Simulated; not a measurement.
# Sr2Cs2H8, r2SCAN: a self-consistent calculation at fixed positions

Program: an electronic-structure code (development build), plane waves with its own PAW datasets. The cell is a known structure type with other elements put in, then strained and with its atoms displaced. It was generated, and needn't be a real material.

## Input

Lengths are in Å, energies in eV and positions fractional. Keys for the starting density, mixing and convergence are left out.

```yaml
crystal:
  lattice:
    - [0.083752, 5.700448, 0.023508]
    - [5.583425, 0.083752, -0.200598]
    - [3.052876, 2.866402, -6.478437]
  atoms:
    - { symbol: Sr, position: [0.369792, 0.154185, 0.738546] }
    - { symbol: Sr, position: [0.644225, 0.895514, 0.234622] }
    - { symbol: Cs, position: [0.876223, 0.615995, 0.761104] }
    - { symbol: Cs, position: [0.123021, 0.317312, 0.25347] }
    - { symbol: H, position: [0.620673, 0.293401, 0.901332] }
    - { symbol: H, position: [0.797773, 0.419458, 0.388704] }
    - { symbol: H, position: [0.967433, 0.736071, 0.951509] }
    - { symbol: H, position: [0.311836, 0.160189, 0.425969] }
    - { symbol: H, position: [0.367586, 0.7108, 0.085351] }
    - { symbol: H, position: [0.154282, 0.524365, 0.580314] }
    - { symbol: H, position: [0.062276, 0.199708, 0.058729] }
    - { symbol: H, position: [0.702542, 0.835306, 0.598239] }
kpoints:
  mp_grid: { grid: [4, 4, 3], shift: [0.0, 0.5, 0.0] }
magnetization:
  spin_polarized: false
scf:
  occupations: { method: fermi_dirac }
  lower_state_search: "off"
hamiltonian:
  pseudopotentials: { kind: paw }
  xc: r2scan
basis:
  ecutwfc: 500
```

## Result

- Free energy: -18600.9013 eV per cell, -1550.0751 eV per atom (its zero depends on the PAW datasets)
- Energy extrapolated to zero smearing: -18600.8163 eV per cell
- Valence electrons: 46
- k-points at the start of the run: 24
- Spin: not polarised

Electrons near each atom are the smooth valence density's integral over a sphere (radii in Å: Sr 1.40, Cs 1.40, H 0.66). The spheres may overlap, only waves up to 11 Å⁻¹ are summed, and the values aren't ionic charges.

| Atom | Electrons |
|---|---|
| Sr 1 | 7.99 |
| Sr 2 | 7.96 |
| Cs 3 | 6.94 |
| Cs 4 | 6.88 |
| H 5 | 0.68 |
| H 6 | 0.67 |
| H 7 | 0.63 |
| H 8 | 0.65 |
| H 9 | 0.62 |
| H 10 | 0.69 |
| H 11 | 0.67 |
| H 12 | 0.66 |

Long-wave Fourier components of the smooth valence density, as its integral over the cell times exp(-iG·r), in electrons:

| h k l | d, Å | Re | Im |
|---|---|---|---|
| 0 0 1 | 6.378 | 0.78 | -0.03 |
| 0 1 1 | 5.243 | 0.61 | -1.92 |
| 1 0 0 | 5.222 | -0.28 | 0.31 |
| 1 0 1 | 5.184 | 2.33 | 0.53 |
| 0 1 0 | 4.979 | 1.82 | -3.18 |
| 1 1 1 | 4.045 | -0.87 | -0.96 |
| 1 -1 0 | 3.925 | 2.09 | -0.47 |
| 0 1 2 | 3.501 | -0.81 | 0.05 |
| 1 1 2 | 3.486 | 17.8 | 1.39 |
| 1 -1 -1 | 3.430 | -17.9 | 0.65 |
| 1 0 -1 | 3.424 | -1.46 | 1.15 |
| 1 0 2 | 3.392 | 0.62 | 0.42 |
| 1 1 0 | 3.350 | -17.9 | 0.56 |
| 0 1 -1 | 3.271 | -0.56 | 3.47 |

This state isn't known to be the ground state.
